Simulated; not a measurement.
# K2Br2, PBEsol: a self-consistent calculation at fixed positions

Program: an electronic-structure code (development build), plane waves with its own PAW datasets. The cell is strained, with displaced atoms. It was generated, and needn't be a real material.

## Input

Lengths are in Å, energies in eV and positions fractional. Keys for the starting density, mixing and convergence are left out.

```yaml
crystal:
  lattice:
    - [-3.150979, 0.011744, 3.183774]
    - [3.161199, 0.005409, 3.193994]
    - [-0.006335, 6.418139, 0.017153]
  atoms:
    - { symbol: K, position: [0.021267, 0.024269, 0.970573] }
    - { symbol: K, position: [0.390902, 0.488401, 0.515686] }
    - { symbol: Br, position: [0.032121, 0.048918, 0.48558] }
    - { symbol: Br, position: [0.486684, 0.632784, 0.04331] }
kpoints:
  mp_grid: { grid: [4, 4, 3], shift: [0.5, 0.0, 0.5] }
magnetization:
  spin_polarized: false
scf:
  occupations: { method: fermi_dirac }
  lower_state_search: "off"
hamiltonian:
  pseudopotentials: { kind: paw }
  xc: pbesol
basis:
  ecutwfc: 420
```

## Result

- Free energy: -8510.9254 eV per cell, -2127.7313 eV per atom (its zero depends on the PAW datasets)
- Energy extrapolated to zero smearing: -8510.9254 eV per cell
- Valence electrons: 32
- k-points at the start of the run: 24
- Spin: not polarised

Electrons near each atom are the smooth valence density's integral over a sphere (radii in Å: K 1.40, Br 1.40). The spheres may overlap, only waves up to 11 Å⁻¹ are summed, and the values aren't ionic charges.

| Atom | Electrons |
|---|---|
| K 1 | 7.90 |
| K 2 | 7.95 |
| Br 3 | 6.18 |
| Br 4 | 6.14 |

Long-wave Fourier components of the smooth valence density, as its integral over the cell times exp(-iG·r), in electrons:

| h k l | d, Å | Re | Im |
|---|---|---|---|
| 0 0 1 | 6.418 | -0.29 | -0.02 |
| 0 1 0 | 4.494 | 1.33 | 0.67 |
| 1 0 0 | 4.479 | 1.34 | -6.47 |
| 0 1 1 | 3.685 | 6.15 | 4.49 |
| 1 0 1 | 3.682 | 2.96 | 4.79 |
| 0 1 -1 | 3.677 | 4.37 | 2.71 |
| 1 0 -1 | 3.664 | 2.26 | 2.09 |
| 0 0 2 | 3.209 | 16.3 | -0.24 |
| 1 1 0 | 3.189 | 14.2 | -1.68 |
| 1 -1 0 | 3.156 | 14.7 | 6.02 |
| 1 1 1 | 2.862 | -0.01 | -4.54 |
| 1 1 -1 | 2.850 | 1.29 | -5.57 |
| 1 -1 1 | 2.834 | -0.01 | -0.27 |
| 1 -1 -1 | 2.830 | -0.53 | -1.60 |

This state isn't known to be the ground state.
